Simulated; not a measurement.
# Si4Cu4Er4, PBE: a self-consistent calculation at fixed positions

Program: an electronic-structure code (development build), plane waves with its own PAW datasets. The cell is a slab in vacuum. It was generated, and needn't be a real material.

## Input

Lengths are in Å, energies in eV and positions fractional. Keys for the starting density, mixing and convergence are left out.

```yaml
crystal:
  lattice:
    - [4.198777, 0.0, 0.0]
    - [0.084379, -7.286692, 0.0]
    - [0.0, 0.0, 19.890084]
  atoms:
    - { symbol: Si, position: [0.289445, 0.731051, 0.027503] }
    - { symbol: Si, position: [0.839836, 0.758504, 0.215292] }
    - { symbol: Si, position: [0.338367, 0.283419, 0.149761] }
    - { symbol: Si, position: [0.80273, 0.33613, 0.332903] }
    - { symbol: Cu, position: [0.283964, 0.26493, 0.015498] }
    - { symbol: Cu, position: [0.774937, 0.35063, 0.207082] }
    - { symbol: Cu, position: [0.271618, 0.803841, 0.151459] }
    - { symbol: Cu, position: [0.827619, 0.815372, 0.317362] }
    - { symbol: Er, position: [0.79891, 0.055429, 0.093198] }
    - { symbol: Er, position: [0.283659, 0.087254, 0.267981] }
    - { symbol: Er, position: [0.844127, 0.517831, 0.091205] }
    - { symbol: Er, position: [0.276262, 0.546228, 0.279136] }
kpoints:
  mp_grid: { grid: [4, 3, 1], shift: [0.0, 0.5, 0.0] }
magnetization:
  spin_polarized: false
scf:
  occupations: { method: fermi_dirac }
  lower_state_search: "off"
hamiltonian:
  pseudopotentials: { kind: paw }
  xc: pbe
basis:
  ecutwfc: 420
```

## Result

- Free energy: -77386.5173 eV per cell, -6448.8764 eV per atom (its zero depends on the PAW datasets)
- Energy extrapolated to zero smearing: -77385.3786 eV per cell
- Valence electrons: 180
- k-points at the start of the run: 7
- Spin: not polarised

Electrons near each atom are the smooth valence density's integral over a sphere (radii in Å: Si 1.40, Cu 1.40, Er 1.40). The spheres may overlap, only waves up to 11 Å⁻¹ are summed, and the values aren't ionic charges.

| Atom | Electrons |
|---|---|
| Si 1 | 2.96 |
| Si 2 | 3.69 |
| Si 3 | 3.50 |
| Si 4 | 3.11 |
| Cu 5 | 18.18 |
| Cu 6 | 18.84 |
| Cu 7 | 18.65 |
| Cu 8 | 18.55 |
| Er 9 | 19.98 |
| Er 10 | 20.00 |
| Er 11 | 20.09 |
| Er 12 | 20.11 |

Long-wave Fourier components of the smooth valence density, as its integral over the cell times exp(-iG·r), in electrons:

| h k l | d, Å | Re | Im |
|---|---|---|---|
| 0 0 1 | 19.890 | 62.0 | -130 |
| 0 0 2 | 9.945 | -42.0 | -45.9 |
| 0 1 0 | 7.287 | -5.03 | -7.81 |
| 0 1 1 | 6.842 | 1.15 | -15.5 |
| 0 1 -1 | 6.842 | -7.83 | -21.9 |
| 0 0 3 | 6.630 | 15.2 | 4.01 |
| 0 1 2 | 5.878 | -7.55 | -13.3 |
| 0 1 -2 | 5.878 | 10.8 | -18.3 |
| 0 0 4 | 4.973 | 13.9 | -45.5 |
| 0 1 3 | 4.904 | 4.42 | -10.4 |
| 0 1 -3 | 4.904 | -2.12 | -0.73 |
| 1 0 0 | 4.199 | 13.2 | -4.83 |
| 1 0 1 | 4.108 | 3.88 | -9.68 |
| 1 0 -1 | 4.108 | 5.90 | 9.78 |

This state isn't known to be the ground state.
